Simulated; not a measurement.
# Sm2V2O8, r2SCAN: a self-consistent calculation at fixed positions

Program: an electronic-structure code (development build), plane waves with its own PAW datasets. The cell is a known structure type with other elements put in, at an estimated volume. It was generated, and needn't be a real material.

## Input

Lengths are in Å, energies in eV and positions fractional. Keys for the starting density, mixing and convergence are left out.

```yaml
crystal:
  lattice:
    - [-3.60629, 3.60629, 3.222238]
    - [3.60629, -3.60629, 3.222238]
    - [3.60629, 3.60629, -3.222238]
  atoms:
    - { symbol: Sm, position: [0.875, 0.125, 0.75], spin: 5.0 }
    - { symbol: Sm, position: [0.125, 0.875, 0.25], spin: 5.0 }
    - { symbol: V, position: [0.625, 0.375, 0.25], spin: 2.0 }
    - { symbol: V, position: [0.375, 0.625, 0.75], spin: 2.0 }
    - { symbol: O, position: [0.6467, 0.2088, 0.4379] }
    - { symbol: O, position: [0.2088, 0.2709, 0.5621] }
    - { symbol: O, position: [0.2709, 0.2088, 0.0621] }
    - { symbol: O, position: [0.2088, 0.6467, 0.9379] }
    - { symbol: O, position: [0.3533, 0.7912, 0.5621] }
    - { symbol: O, position: [0.7912, 0.3533, 0.0621] }
    - { symbol: O, position: [0.7291, 0.7912, 0.9379] }
    - { symbol: O, position: [0.7912, 0.7291, 0.4379] }
kpoints:
  mp_grid: { grid: [4, 4, 4], shift: [0.5, 0.5, 0.5] }
magnetization:
  spin_polarized: true
scf:
  occupations: { method: fermi_dirac }
hamiltonian:
  pseudopotentials: { kind: paw }
  xc: r2scan
basis:
  ecutwfc: 500
```

## Result

- Free energy: -26915.7488 eV per cell, -2242.9791 eV per atom (its zero depends on the PAW datasets)
- Energy extrapolated to zero smearing: -26915.7448 eV per cell
- Valence electrons: 106
- k-points at the start of the run: 32 (the crystal's symmetry wasn't imposed)
- Spin: collinear
- Total spin moment of the cell: about 10.0 μB

Electrons near each atom are the smooth valence density's integral over a sphere (radii in Å: Sm 1.40, V 1.40, O 0.95). The spheres may overlap, only waves up to 11 Å⁻¹ are summed, and the values aren't ionic charges. The spin moments are the program's own, from other spheres that don't overlap.

| Atom | Electrons | Spin moment, μB |
|---|---|---|
| Sm 1 | 13.61 | 4.90 |
| Sm 2 | 13.61 | 4.90 |
| V 3 | 14.57 | 0.01 |
| V 4 | 14.57 | 0.01 |
| O 5 | 5.75 | -0.02 |
| O 6 | 5.75 | -0.02 |
| O 7 | 5.75 | -0.02 |
| O 8 | 5.75 | -0.02 |
| O 9 | 5.75 | -0.02 |
| O 10 | 5.75 | -0.02 |
| O 11 | 5.75 | -0.02 |
| O 12 | 5.75 | -0.02 |

Long-wave Fourier components of the smooth valence density, as its integral over the cell times exp(-iG·r), in electrons:

| h k l | d, Å | Re | Im |
|---|---|---|---|
| 0 1 0 | 4.806 | -0.25 | 0.00 |
| 0 1 -1 | 4.806 | 0.25 | 0.00 |
| 1 0 0 | 4.806 | -0.25 | 0.00 |
| 1 0 -1 | 4.806 | -0.25 | 0.00 |
| 1 -1 1 | 3.606 | -43.9 | 0.00 |
| 1 -1 -1 | 3.606 | 43.9 | 0.00 |
| 0 1 1 | 2.884 | -9.13 | 0.00 |
| 0 1 -2 | 2.884 | 9.13 | 0.00 |
| 1 0 1 | 2.884 | 9.13 | 0.00 |
| 1 0 -2 | 2.884 | 9.13 | 0.00 |
| 1 -2 0 | 2.884 | 9.13 | 0.00 |
| 1 -2 1 | 2.884 | 9.13 | 0.00 |
| 2 -1 0 | 2.884 | 9.13 | 0.00 |
| 2 -1 -1 | 2.884 | -9.13 | 0.00 |

This state isn't known to be the ground state. An open f shell has many self-consistent states, and a run often ends in a higher one.
